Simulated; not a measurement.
# Fe2W6Cs2, PBEsol with spin-orbit coupling: a self-consistent calculation at fixed positions

Program: an electronic-structure code (development build), plane waves with its own PAW datasets. The cell is a known structure type with other elements put in, at an estimated volume. It was generated, and needn't be a real material.

## Input

Lengths are in Å, energies in eV and positions fractional. Keys for the starting density, mixing and convergence are left out.

```yaml
crystal:
  lattice:
    - [3.336693, 5.77932, 0.0]
    - [-3.336693, 5.77932, 0.0]
    - [0.0, 0.0, 5.710659]
  atoms:
    - { symbol: Fe, position: [0.0, 0.0, 0.0] }
    - { symbol: Fe, position: [0.0, 0.0, 0.5] }
    - { symbol: W, position: [0.153, 0.153, 0.25] }
    - { symbol: W, position: [0.847, 0.306, 0.75] }
    - { symbol: W, position: [0.694, 0.153, 0.25] }
    - { symbol: W, position: [0.847, 0.847, 0.75] }
    - { symbol: W, position: [0.153, 0.694, 0.25] }
    - { symbol: W, position: [0.306, 0.847, 0.75] }
    - { symbol: Cs, position: [0.3333, 0.3334, 0.75] }
    - { symbol: Cs, position: [0.6666, 0.6667, 0.25] }
kpoints:
  mp_grid: { grid: [3, 3, 3], shift: [0.0, 0.0, 0.0] }
magnetization:
  noncollinear: true
  spin_orbit: true
scf:
  occupations: { method: fermi_dirac }
hamiltonian:
  pseudopotentials: { kind: paw_fr }
  xc: pbesol
basis:
  ecutwfc: 420
```

## Result

- Free energy: -81739.3831 eV per cell, -8173.9383 eV per atom (its zero depends on the PAW datasets)
- Energy extrapolated to zero smearing: -81739.1184 eV per cell
- Valence electrons: 134
- k-points at the start of the run: 8
- Spin: spinor wavefunctions, with every site's spin moment under 0.01 μB

Electrons near each atom are the smooth valence density's integral over a sphere (radii in Å: Fe 1.40, W 1.40, Cs 1.40). The spheres may overlap, only waves up to 11 Å⁻¹ are summed, and the values aren't ionic charges.

| Atom | Electrons |
|---|---|
| Fe 1 | 17.56 |
| Fe 2 | 17.56 |
| W 3 | 12.36 |
| W 4 | 12.36 |
| W 5 | 12.36 |
| W 6 | 12.36 |
| W 7 | 12.36 |
| W 8 | 12.36 |
| Cs 9 | 6.76 |
| Cs 10 | 6.76 |

Long-wave Fourier components of the smooth valence density, as its integral over the cell times exp(-iG·r), in electrons:

| h k l | d, Å | Re | Im |
|---|---|---|---|
| 1 0 0 | 5.779 | 41.0 | 0.00 |
| 0 1 0 | 5.779 | 41.0 | 0.00 |
| 1 1 0 | 5.779 | 41.0 | 0.00 |
| 1 0 1 | 4.062 | -5.14 | 0.00 |
| 1 0 -1 | 4.062 | 5.14 | 0.00 |
| 0 1 1 | 4.062 | -5.14 | 0.00 |
| 0 1 -1 | 4.062 | 5.14 | 0.00 |
| 1 1 1 | 4.062 | 5.14 | 0.00 |
| 1 1 -1 | 4.062 | -5.14 | 0.00 |
| 1 -1 0 | 3.337 | 16.5 | 0.00 |
| 2 1 0 | 3.337 | 16.5 | 0.00 |
| 1 2 0 | 3.337 | 16.5 | 0.00 |
| 2 0 0 | 2.890 | -0.37 | 0.00 |
| 0 2 0 | 2.890 | -0.37 | 0.00 |

This state isn't known to be the ground state.
